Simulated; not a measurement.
# Zn4Te4, PBE: a self-consistent calculation at fixed positions

Program: an electronic-structure code (development build), plane waves with its own PAW datasets. The cell is strained, with displaced atoms. It was generated, and needn't be a real material.

## Input

Lengths are in Å, energies in eV and positions fractional. Keys for the starting density, mixing and convergence are left out.

```yaml
crystal:
  lattice:
    - [-6.098179, -0.055554, 0.014036]
    - [-0.014036, -0.078089, 6.020385]
    - [3.097625, 5.723094, 2.925085]
  atoms:
    - { symbol: Zn, position: [0.968045, 0.917835, 0.036703] }
    - { symbol: Zn, position: [0.490395, 0.537596, 0.926139] }
    - { symbol: Zn, position: [0.780453, 0.731249, 0.472158] }
    - { symbol: Zn, position: [0.242386, 0.281647, 0.499248] }
    - { symbol: Te, position: [0.839034, 0.083605, 0.247803] }
    - { symbol: Te, position: [0.408202, 0.623579, 0.245959] }
    - { symbol: Te, position: [0.605365, 0.837401, 0.723487] }
    - { symbol: Te, position: [0.13599, 0.49357, 0.683022] }
kpoints:
  mp_grid: { grid: [4, 4, 3], shift: [0.5, 0.5, 0.5] }
magnetization:
  spin_polarized: false
scf:
  occupations: { method: fermi_dirac }
  lower_state_search: "off"
hamiltonian:
  pseudopotentials: { kind: paw }
  xc: pbe
basis:
  ecutwfc: 420
```

## Result

- Free energy: -41193.3389 eV per cell, -5149.1674 eV per atom (its zero depends on the PAW datasets)
- Energy extrapolated to zero smearing: -41193.3388 eV per cell
- Valence electrons: 112
- k-points at the start of the run: 24
- Spin: not polarised

Electrons near each atom are the smooth valence density's integral over a sphere (radii in Å: Zn 1.40, Te 1.40). The spheres may overlap, only waves up to 11 Å⁻¹ are summed, and the values aren't ionic charges.

| Atom | Electrons |
|---|---|
| Zn 1 | 11.28 |
| Zn 2 | 12.02 |
| Zn 3 | 12.30 |
| Zn 4 | 11.24 |
| Te 5 | 14.36 |
| Te 6 | 14.28 |
| Te 7 | 14.43 |
| Te 8 | 14.75 |

Long-wave Fourier components of the smooth valence density, as the integral over the cell of the density times exp(-iG·r), in electrons:

| h k l | d, Å | Re | Im |
|---|---|---|---|
| 0 0 1 | 5.732 | -8.48 | -0.92 |
| 1 0 -1 | 5.426 | -11.5 | 10.2 |
| 0 1 0 | 5.388 | -8.71 | 21.2 |
| 1 0 0 | 5.342 | -3.53 | 3.40 |
| 0 1 1 | 5.272 | 1.04 | -7.96 |
| 1 1 0 | 4.293 | 0.45 | 14.7 |
| 1 -1 -1 | 4.274 | 0.79 | 2.95 |
| 1 1 -1 | 3.490 | 35.8 | 32.1 |
| 1 -1 0 | 3.436 | 31.7 | 38.7 |
| 1 -1 -2 | 3.417 | 22.3 | -47.8 |
| 1 1 1 | 3.384 | 38.6 | -31.7 |
| 1 0 -2 | 3.266 | 16.0 | 9.14 |
| 0 1 -1 | 3.265 | 10.3 | 15.9 |
| 1 0 1 | 3.211 | 2.79 | -1.26 |

This state isn't known to be the ground state.
